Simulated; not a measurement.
# Zr2Cd4, a composed functional: a self-consistent calculation at fixed positions

Program: an electronic-structure code (development build), plane waves with its own PAW datasets. The cell is a known structure type with other elements put in, at an estimated volume, with no exact symmetry. It was generated, and needn't be a real material.

## Input

Lengths are in Å, energies in eV and positions fractional. Keys for the starting density, mixing and convergence are left out.

```yaml
crystal:
  lattice:
    - [-0.00687586, 5.33423568, 0.01109649]
    - [6.57660577, -2.675598, -0.00725076]
    - [2.84762898, -0.01632118, -6.0589873]
  atoms:
    - { symbol: Zr, position: [0.850853, 0.643407, 0.595929] }
    - { symbol: Zr, position: [0.111365, 0.35433, 0.372114] }
    - { symbol: Cd, position: [0.11027, 0.312007, 0.898178] }
    - { symbol: Cd, position: [0.847125, 0.709111, 0.103481] }
    - { symbol: Cd, position: [0.537289, 0.032347, 0.74437] }
    - { symbol: Cd, position: [0.460042, 0.970167, 0.256555] }
kpoints:
  mp_grid: { grid: [4, 3, 3], shift: [0.5, 0.0, 0.5] }
magnetization:
  spin_polarized: false
scf:
  occupations: { method: fermi_dirac }
  lower_state_search: "off"
hamiltonian:
  pseudopotentials: { kind: paw }
  xc: { exchange: r2scan, correlation: pbesol }
basis:
  ecutwfc: 500
```

## Result

- Free energy: -41506.2068 eV per cell, -6917.7011 eV per atom (its zero depends on the PAW datasets)
- Energy extrapolated to zero smearing: -41506.1017 eV per cell
- Valence electrons: 104
- k-points at the start of the run: 18
- Spin: not polarised

Electrons near each atom are the smooth valence density's integral over a sphere (radii in Å: Zr 1.40, Cd 1.40). The spheres may overlap, only waves up to 11 Å⁻¹ are summed, and the values aren't ionic charges.

| Atom | Electrons |
|---|---|
| Zr 1 | 9.61 |
| Zr 2 | 9.59 |
| Cd 3 | 18.60 |
| Cd 4 | 18.60 |
| Cd 5 | 18.54 |
| Cd 6 | 18.54 |

Long-wave Fourier components of the smooth valence density, as its integral over the cell times exp(-iG·r), in electrons:

| h k l | d, Å | Re | Im |
|---|---|---|---|
| 0 0 1 | 6.058 | 12.5 | -1.66 |
| 0 1 0 | 5.948 | 11.8 | 0.39 |
| 0 1 1 | 5.600 | 15.9 | -0.94 |
| 1 -1 0 | 4.868 | -15.2 | 3.00 |
| 1 0 0 | 4.866 | 1.81 | 4.21 |
| 1 -1 -1 | 4.175 | 19.7 | 5.91 |
| 1 0 1 | 4.155 | 9.56 | 0.58 |
| 0 1 -1 | 3.555 | -18.1 | 0.26 |
| 1 0 -1 | 3.513 | 10.3 | 0.46 |
| 1 -1 1 | 3.503 | 2.49 | 0.67 |
| 0 1 2 | 3.333 | 3.19 | 0.35 |
| 1 -2 -1 | 3.329 | -9.50 | -5.31 |
| 1 1 1 | 3.317 | -16.3 | 1.17 |
| 0 2 1 | 3.278 | -8.47 | 4.92 |

This state isn't known to be the ground state.
